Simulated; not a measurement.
# Ir2Te2N4H8, r2SCAN: a self-consistent calculation at fixed positions

Program: an electronic-structure code (development build), plane waves with its own PAW datasets. The cell is a known structure type with other elements put in, then strained and with its atoms displaced. It was generated, and needn't be a real material.

## Input

Lengths are in Å, energies in eV and positions fractional. Keys for the starting density, mixing and convergence are left out.

```yaml
crystal:
  lattice:
    - [4.442226, 0.006554, -0.083059]
    - [0.01072, 7.082951, 0.073066]
    - [-1.334379, 0.074575, 7.230453]
  atoms:
    - { symbol: Ir, position: [0.76137, 0.956529, 0.538763] }
    - { symbol: Ir, position: [0.239362, 0.45872, 0.442998] }
    - { symbol: Te, position: [0.784247, 0.327404, 0.631039] }
    - { symbol: Te, position: [0.216258, 0.826677, 0.377246] }
    - { symbol: "N", position: [0.825394, 0.839526, 0.8069] }
    - { symbol: "N", position: [0.171065, 0.327606, 0.185697] }
    - { symbol: H, position: [0.801414, 0.685563, 0.802447] }
    - { symbol: H, position: [0.192773, 0.179867, 0.19996] }
    - { symbol: H, position: [0.053411, 0.873875, 0.883866] }
    - { symbol: H, position: [0.941268, 0.375468, 0.116298] }
    - { symbol: "N", position: [0.604456, 0.900365, 0.94734] }
    - { symbol: "N", position: [0.401071, 0.408108, 0.074843] }
    - { symbol: H, position: [0.597526, 0.041704, 0.913291] }
    - { symbol: H, position: [0.400698, 0.539909, 0.079242] }
    - { symbol: H, position: [0.735367, 0.877217, 0.058853] }
    - { symbol: H, position: [0.248654, 0.388852, 0.936593] }
kpoints:
  mp_grid: { grid: [4, 3, 3], shift: [0.0, 0.5, 0.5] }
magnetization:
  spin_polarized: false
scf:
  occupations: { method: fermi_dirac, width: 0.0192 }
  lower_state_search: "off"
hamiltonian:
  pseudopotentials: { kind: paw }
  xc: r2scan
total_charge: -1
basis:
  ecutwfc: 500
```

## Result

- Free energy: -39543.4634 eV per cell, -2471.4665 eV per atom (its zero depends on the PAW datasets)
- Energy extrapolated to zero smearing: -39543.4581 eV per cell
- Valence electrons: 95
- k-points at the start of the run: 19
- Spin: not polarised

Electrons near each atom are the smooth valence density's integral over a sphere (radii in Å: Ir 1.40, Te 1.40, N 1.02, H 0.66). The spheres may overlap, only waves up to 11 Å⁻¹ are summed, and the values aren't ionic charges.

| Atom | Electrons |
|---|---|
| Ir 1 | 15.95 |
| Ir 2 | 15.94 |
| Te 3 | 14.13 |
| Te 4 | 14.19 |
| N 5 | 5.20 |
| N 6 | 5.33 |
| H 7 | 0.83 |
| H 8 | 0.89 |
| H 9 | 0.85 |
| H 10 | 0.83 |
| N 11 | 5.36 |
| N 12 | 5.36 |
| H 13 | 0.95 |
| H 14 | 1.14 |
| H 15 | 1.19 |
| H 16 | 0.82 |

Long-wave Fourier components of the smooth valence density, as its integral over the cell times exp(-iG·r), in electrons:

| h k l | d, Å | Re | Im |
|---|---|---|---|
| 0 0 1 | 7.203 | -32.6 | -1.61 |
| 0 1 0 | 7.082 | 0.04 | 0.30 |
| 0 1 1 | 5.104 | 3.42 | 5.99 |
| 0 1 -1 | 4.998 | -4.42 | -7.18 |
| 1 0 0 | 4.353 | 4.56 | 0.20 |
| 1 0 -1 | 4.107 | 23.2 | -0.31 |
| 1 1 0 | 3.720 | 3.22 | 20.7 |
| 1 -1 0 | 3.697 | -2.76 | 21.1 |
| 0 0 2 | 3.602 | 19.0 | 1.33 |
| 1 -1 -1 | 3.561 | 11.0 | -6.01 |
| 1 1 -1 | 3.544 | -13.9 | -8.22 |
| 0 2 0 | 3.541 | 7.06 | 43.8 |
| 1 0 1 | 3.434 | -38.3 | 0.51 |
| 0 1 2 | 3.238 | -20.2 | 6.93 |

This state isn't known to be the ground state.
